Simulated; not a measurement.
# Ga2H2Sr, a composed functional: a self-consistent calculation at fixed positions

Program: an electronic-structure code (development build), plane waves with its own PAW datasets. The cell is strained, with displaced atoms. It was generated, and needn't be a real material.

## Input

Lengths are in Å, energies in eV and positions fractional. Keys for the starting density, mixing and convergence are left out.

```yaml
crystal:
  lattice:
    - [2.212481, 3.845817, -0.039082]
    - [-2.112663, 3.788187, -0.059913]
    - [0.022281, -0.061134, 4.773959]
  atoms:
    - { symbol: Ga, position: [0.329174, 0.351436, 0.453307] }
    - { symbol: Ga, position: [0.678816, 0.675097, 0.536685] }
    - { symbol: H, position: [0.303244, 0.343312, 0.116095] }
    - { symbol: H, position: [0.668222, 0.674538, 0.888384] }
    - { symbol: Sr, position: [0.991692, 0.999177, 0.013407] }
kpoints:
  mp_grid: { grid: [3, 3, 3], shift: [0, 0, 0] }
magnetization:
  spin_polarized: false
scf:
  occupations: { method: fermi_dirac, width: 0.0292 }
hamiltonian:
  pseudopotentials: { kind: paw }
  xc:
    exchange: pbe
    correlation: pbe
    exx: { coeff: 0.428, omega: 0.262 }
basis:
  ecutwfc: 420
```

## Result

The hybrid ran on the mesh above. Its free energy and density were then corrected to a 5×5×4 mesh, by adding the change that a PBE run showed between the two meshes.

- Free energy: -11150.4061 eV per cell, -2230.0812 eV per atom (its zero depends on the PAW datasets)
- Valence electrons: 38
- k-points at the start of the run: 14
- Spin: not polarised

Electrons near each atom are the smooth valence density's integral over a sphere (radii in Å: Ga 1.40, H 0.66, Sr 1.40). The spheres may overlap, only waves up to 11 Å⁻¹ are summed, and the values aren't ionic charges.

| Atom | Electrons |
|---|---|
| Ga 1 | 12.33 |
| Ga 2 | 12.27 |
| H 3 | 0.70 |
| H 4 | 0.68 |
| Sr 5 | 8.01 |

Long-wave Fourier components of the smooth valence density, as its integral over the cell times exp(-iG·r), in electrons:

| h k l | d, Å | Re | Im |
|---|---|---|---|
| 0 0 1 | 4.773 | -13.2 | -1.29 |
| 1 1 0 | 3.815 | -5.66 | 1.46 |
| 1 0 0 | 3.805 | -4.16 | 0.47 |
| 0 1 0 | 3.720 | -5.70 | 0.96 |
| 1 1 -1 | 3.018 | 8.20 | -0.11 |
| 1 0 -1 | 2.981 | 17.1 | -0.04 |
| 1 0 1 | 2.969 | 7.01 | -0.21 |
| 0 1 -1 | 2.965 | 17.8 | -1.12 |
| 1 1 1 | 2.943 | 17.6 | -1.14 |
| 0 1 1 | 2.904 | 8.20 | -0.51 |
| 0 0 2 | 2.386 | 17.3 | 0.31 |
| 2 1 0 | 2.218 | 18.7 | -1.53 |
| 1 2 0 | 2.167 | 18.2 | -2.64 |
| 1 -1 0 | 2.162 | 18.3 | 1.13 |

This state isn't known to be the ground state.
